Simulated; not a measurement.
# Sn2N4S4C3, PBE: a self-consistent calculation at fixed positions

Program: an electronic-structure code (development build), plane waves with its own PAW datasets. The cell is a crystal's, with a point defect. It was generated, and needn't be a real material.

## Input

Lengths are in Å, energies in eV and positions fractional. Keys for the starting density, mixing and convergence are left out.

```yaml
crystal:
  lattice:
    - [5.583723, -0.07663, 0.082444]
    - [-0.348411, 4.760375, -0.108933]
    - [1.987576, 1.055537, 10.186197]
  atoms:
    - { symbol: Sn, position: [0.184842, 0.176217, 0.253917] }
    - { symbol: Sn, position: [0.821194, 0.836071, 0.745497] }
    - { symbol: "N", position: [0.776113, 0.092672, 0.90764] }
    - { symbol: "N", position: [0.228186, 0.913901, 0.093131] }
    - { symbol: "N", position: [0.412323, 0.855466, 0.350278] }
    - { symbol: "N", position: [0.595214, 0.146964, 0.65099] }
    - { symbol: S, position: [0.864299, 0.729114, 0.403264] }
    - { symbol: S, position: [0.144964, 0.272991, 0.59189] }
    - { symbol: C, position: [0.595773, 0.802163, 0.365748] }
    - { symbol: C, position: [0.74161, 0.205584, 0.002607] }
    - { symbol: C, position: [0.245626, 0.790181, 0.000859] }
    - { symbol: S, position: [0.717047, 0.376755, 0.127458] }
    - { symbol: S, position: [0.281205, 0.613108, 0.876944] }
kpoints:
  mp_grid: { grid: [4, 4, 2], shift: [0.0, 0.5, 0.5] }
magnetization:
  spin_polarized: false
scf:
  occupations: { method: fermi_dirac }
  lower_state_search: "off"
hamiltonian:
  pseudopotentials: { kind: paw }
  xc: pbe
basis:
  ecutwfc: 420
```

## Result

- Free energy: -17936.7709 eV per cell, -1379.7516 eV per atom (its zero depends on the PAW datasets)
- Energy extrapolated to zero smearing: -17936.6527 eV per cell
- Valence electrons: 84
- k-points at the start of the run: 16
- Spin: not polarised

Electrons near each atom are the smooth valence density's integral over a sphere (radii in Å: Sn 1.40, N 1.02, S 1.32, C 1.06). The spheres may overlap, only waves up to 11 Å⁻¹ are summed, and the values aren't ionic charges.

| Atom | Electrons |
|---|---|
| Sn 1 | 12.04 |
| Sn 2 | 12.03 |
| N 3 | 5.44 |
| N 4 | 5.44 |
| N 5 | 5.45 |
| N 6 | 4.20 |
| S 7 | 5.52 |
| S 8 | 4.87 |
| C 9 | 5.00 |
| C 10 | 5.05 |
| C 11 | 5.01 |
| S 12 | 5.76 |
| S 13 | 5.71 |

Long-wave Fourier components of the smooth valence density, as its integral over the cell times exp(-iG·r), in electrons:

| h k l | d, Å | Re | Im |
|---|---|---|---|
| 0 0 1 | 10.177 | 5.31 | -3.10 |
| 1 0 0 | 5.439 | 4.60 | 1.60 |
| 1 0 1 | 5.281 | -16.7 | 1.13 |
| 0 0 2 | 5.088 | -12.0 | 3.01 |
| 0 1 0 | 4.739 | 17.9 | 2.13 |
| 0 1 1 | 4.442 | -7.48 | -2.25 |
| 1 0 -1 | 4.426 | 17.7 | -3.36 |
| 1 0 2 | 4.181 | -5.48 | -2.65 |
| 0 1 -1 | 4.164 | 7.75 | -1.75 |
| 1 -1 0 | 3.770 | 5.04 | 2.96 |
| 1 -1 1 | 3.629 | -18.7 | -2.14 |
| 0 1 2 | 3.624 | -21.0 | 0.64 |
| 1 -1 -1 | 3.448 | -2.51 | -1.34 |
| 1 1 1 | 3.433 | -6.24 | 3.65 |

This state isn't known to be the ground state.
